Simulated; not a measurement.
# CoO2In10Ti4, PBE: a self-consistent calculation at fixed positions

Program: an electronic-structure code (development build), plane waves with its own PAW datasets. The cell is a stack of two films. It was generated, and needn't be a real material.

## Input

Lengths are in Å, energies in eV and positions fractional. Keys for the starting density, mixing and convergence are left out.

```yaml
crystal:
  lattice:
    - [2.966677, 0.054543, 0.046377]
    - [-0.250015, -10.676047, -0.183191]
    - [0.207042, 0.222569, 13.017608]
  atoms:
    - { symbol: Co, position: [0.334477, 0.964797, 0.044528] }
    - { symbol: O, position: [0.839213, 0.041913, 0.133202] }
    - { symbol: O, position: [0.345435, 0.852295, 0.144659] }
    - { symbol: In, position: [0.149652, 0.847567, 0.483747] }
    - { symbol: In, position: [0.168865, 0.348749, 0.86287] }
    - { symbol: Ti, position: [0.643708, 0.027254, 0.621319] }
    - { symbol: Ti, position: [0.645554, 0.524358, 0.730453] }
    - { symbol: Ti, position: [0.655039, 0.671127, 0.352081] }
    - { symbol: Ti, position: [0.64657, 0.17528, 0.241996] }
    - { symbol: In, position: [0.158276, 0.556893, 0.532692] }
    - { symbol: In, position: [0.172765, 0.413026, 0.334112] }
    - { symbol: In, position: [0.155985, 0.143313, 0.436598] }
    - { symbol: In, position: [0.123674, 0.28798, 0.646234] }
    - { symbol: In, position: [0.153103, 0.640839, 0.912718] }
    - { symbol: In, position: [0.151383, 0.795156, 0.706217] }
    - { symbol: In, position: [0.159898, 0.053608, 0.812802] }
    - { symbol: In, position: [0.155296, 0.915949, 0.264679] }
kpoints:
  mp_grid: { grid: [6, 2, 2], shift: [0.0, 0.5, 0.0] }
magnetization:
  spin_polarized: false
scf:
  occupations: { method: fermi_dirac }
  lower_state_search: "off"
hamiltonian:
  pseudopotentials: { kind: paw }
  xc: pbe
basis:
  ecutwfc: 420
```

## Result

- Free energy: -72231.9459 eV per cell, -4248.9380 eV per atom (its zero depends on the PAW datasets)
- Energy extrapolated to zero smearing: -72231.6738 eV per cell
- Valence electrons: 207
- k-points at the start of the run: 12
- Spin: not polarised

Electrons near each atom are the smooth valence density's integral over a sphere (radii in Å: Co 1.39, O 0.95, In 1.40, Ti 1.40). The spheres may overlap, only waves up to 11 Å⁻¹ are summed, and the values aren't ionic charges.

| Atom | Electrons |
|---|---|
| Co 1 | 16.69 |
| O 2 | 5.59 |
| O 3 | 5.76 |
| In 4 | 11.62 |
| In 5 | 11.49 |
| Ti 6 | 10.76 |
| Ti 7 | 10.73 |
| Ti 8 | 10.67 |
| Ti 9 | 10.74 |
| In 10 | 11.54 |
| In 11 | 11.48 |
| In 12 | 11.53 |
| In 13 | 11.52 |
| In 14 | 11.39 |
| In 15 | 11.49 |
| In 16 | 11.47 |
| In 17 | 12.09 |

Long-wave Fourier components of the smooth valence density, as its integral over the cell times exp(-iG·r), in electrons:

| h k l | d, Å | Re | Im |
|---|---|---|---|
| 0 0 1 | 13.007 | -23.7 | 7.78 |
| 0 1 0 | 10.665 | 25.5 | 6.33 |
| 0 1 -1 | 8.385 | 10.9 | 22.0 |
| 0 1 1 | 8.116 | 16.2 | -18.9 |
| 0 0 2 | 6.504 | -16.3 | 6.75 |
| 0 1 -2 | 5.637 | 1.23 | 41.7 |
| 0 1 2 | 5.472 | 6.79 | -17.3 |
| 0 2 0 | 5.333 | 21.0 | 1.29 |
| 0 2 -1 | 4.993 | 7.70 | 4.98 |
| 0 2 1 | 4.877 | 17.2 | 7.81 |
| 0 0 3 | 4.336 | 7.14 | -0.87 |
| 0 2 -2 | 4.193 | -4.30 | 5.40 |
| 0 1 -3 | 4.064 | -19.1 | 16.4 |
| 0 2 2 | 4.058 | 20.2 | -18.6 |

This state isn't known to be the ground state.
